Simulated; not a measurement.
# Pd2Sb2, PBE: a self-consistent calculation at fixed positions

Program: an electronic-structure code (development build), plane waves with its own PAW datasets. The cell matches entry 9008907 of the Crystallography Open Database, at 1.035 times its volume per atom.

## Input

Lengths are in Å, energies in eV and positions fractional. Keys for the starting density, mixing and convergence are left out.

```yaml
crystal:
  lattice:
    - [2.058527, 3.56547, 0.0]
    - [-2.058527, 3.56547, 0.0]
    - [0.0, 0.0, 5.646535]
  atoms:
    - { symbol: Pd, position: [0.0, 0.0, 0.0] }
    - { symbol: Pd, position: [0.0, 0.0, 0.5] }
    - { symbol: Sb, position: [0.33333, 0.33334, 0.25] }
    - { symbol: Sb, position: [0.66666, 0.66667, 0.75] }
kpoints:
  mp_grid: { grid: [5, 5, 3], shift: [0.0, 0.0, 0.5] }
magnetization:
  spin_polarized: false
scf:
  occupations: { method: fermi_dirac }
  lower_state_search: "off"
hamiltonian:
  pseudopotentials: { kind: paw }
  xc: pbe
basis:
  ecutwfc: 420
```

## Result

- Free energy: -26916.4350 eV per cell, -6729.1087 eV per atom (its zero depends on the PAW datasets)
- Energy extrapolated to zero smearing: -26916.4124 eV per cell
- Valence electrons: 66
- k-points at the start of the run: 10
- Spin: not polarised

Electrons near each atom are the smooth valence density's integral over a sphere (radii in Å: Pd 1.40, Sb 1.40). The spheres may overlap, only waves up to 11 Å⁻¹ are summed, and the values aren't ionic charges.

| Atom | Electrons |
|---|---|
| Pd 1 | 17.42 |
| Pd 2 | 17.42 |
| Sb 3 | 13.11 |
| Sb 4 | 13.11 |

Long-wave Fourier components of the smooth valence density, as its integral over the cell times exp(-iG·r), in electrons:

| h k l | d, Å | Re | Im |
|---|---|---|---|
| 0 1 0 | 3.566 | 16.2 | 0.00 |
| 1 1 0 | 3.566 | 16.2 | 0.00 |
| 1 0 0 | 3.566 | 16.2 | 0.00 |
| 0 1 1 | 3.015 | -15.3 | 0.00 |
| 0 1 -1 | 3.015 | 15.3 | 0.00 |
| 1 1 1 | 3.015 | 15.3 | 0.00 |
| 1 1 -1 | 3.015 | -15.3 | 0.00 |
| 1 0 1 | 3.015 | -15.3 | 0.00 |
| 1 0 -1 | 3.015 | 15.3 | 0.00 |
| 0 0 2 | 2.823 | 5.41 | 0.00 |
| 0 1 2 | 2.213 | 23.6 | 0.00 |
| 0 1 -2 | 2.213 | 23.6 | 0.00 |
| 1 1 2 | 2.213 | 23.6 | 0.00 |
| 1 1 -2 | 2.213 | 23.6 | 0.00 |

This state isn't known to be the ground state.
